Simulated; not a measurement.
# O5PtNa2H6, PBE: a self-consistent calculation at fixed positions

Program: an electronic-structure code (development build), plane waves with its own PAW datasets. The cell is a crystal's, with a point defect. It was generated, and needn't be a real material.

## Input

Lengths are in Å, energies in eV and positions fractional. Keys for the starting density, mixing and convergence are left out.

```yaml
crystal:
  lattice:
    - [2.892059, 5.047589, -0.013002]
    - [-2.905865, 5.055559, -0.023598]
    - [0.00864, -0.017232, 4.744349]
  atoms:
    - { symbol: O, position: [0.28225, 0.715967, 0.244914] }
    - { symbol: O, position: [0.993702, 0.283171, 0.243036] }
    - { symbol: O, position: [0.726782, 0.987971, 0.261899] }
    - { symbol: O, position: [0.690988, 0.281608, 0.734515] }
    - { symbol: O, position: [0.006733, 0.704654, 0.749744] }
    - { symbol: Pt, position: [0.019548, 0.999491, 0.998637] }
    - { symbol: Na, position: [0.340069, 0.34159, 0.010664] }
    - { symbol: Na, position: [0.664229, 0.659822, 0.976118] }
    - { symbol: H, position: [0.319784, 0.810603, 0.407141] }
    - { symbol: H, position: [0.831833, 0.357137, 0.3911] }
    - { symbol: H, position: [0.806872, 0.856933, 0.404039] }
    - { symbol: H, position: [0.651258, 0.198293, 0.604377] }
    - { symbol: H, position: [0.144777, 0.654528, 0.582681] }
    - { symbol: H, position: [0.186344, 0.147586, 0.593355] }
kpoints:
  mp_grid: { grid: [4, 4, 4], shift: [0.0, 0.5, 0.0] }
magnetization:
  spin_polarized: false
scf:
  occupations: { method: gaussian, width: 0.0158 }
  lower_state_search: "off"
hamiltonian:
  pseudopotentials: { kind: paw }
  xc: pbe
basis:
  ecutwfc: 420
```

## Result

- Free energy: -18426.6093 eV per cell, -1316.1864 eV per atom (its zero depends on the PAW datasets)
- Energy extrapolated to zero smearing: -18426.6093 eV per cell
- Valence electrons: 72
- k-points at the start of the run: 32
- Spin: not polarised

Electrons near each atom are the smooth valence density's integral over a sphere (radii in Å: O 0.95, Pt 1.40, Na 1.40, H 0.66). The spheres may overlap, only waves up to 11 Å⁻¹ are summed, and the values aren't ionic charges.

| Atom | Electrons |
|---|---|
| O 1 | 5.80 |
| O 2 | 5.75 |
| O 3 | 5.82 |
| O 4 | 5.89 |
| O 5 | 5.73 |
| Pt 6 | 17.12 |
| Na 7 | 8.39 |
| Na 8 | 8.32 |
| H 9 | 0.91 |
| H 10 | 0.81 |
| H 11 | 1.11 |
| H 12 | 1.32 |
| H 13 | 0.86 |
| H 14 | 0.47 |

Long-wave Fourier components of the smooth valence density, as its integral over the cell times exp(-iG·r), in electrons:

| h k l | d, Å | Re | Im |
|---|---|---|---|
| 1 1 0 | 5.051 | 15.9 | 4.70 |
| 0 1 0 | 5.035 | 7.39 | 0.24 |
| 1 0 0 | 5.023 | 14.1 | 3.38 |
| 0 0 1 | 4.744 | 25.5 | -4.55 |
| 1 1 -1 | 3.471 | 9.74 | -2.47 |
| 0 1 -1 | 3.465 | 3.69 | 5.68 |
| 1 0 -1 | 3.450 | 9.05 | -2.10 |
| 1 0 1 | 3.448 | -0.22 | -2.46 |
| 1 1 1 | 3.446 | 0.56 | -1.48 |
| 0 1 1 | 3.441 | 3.50 | -4.80 |
| 1 2 0 | 2.916 | 12.0 | 1.89 |
| 2 1 0 | 2.909 | 13.1 | -5.18 |
| 1 -1 0 | 2.899 | 12.0 | 2.15 |
| 2 2 0 | 2.526 | -3.41 | -2.73 |

This state isn't known to be the ground state.
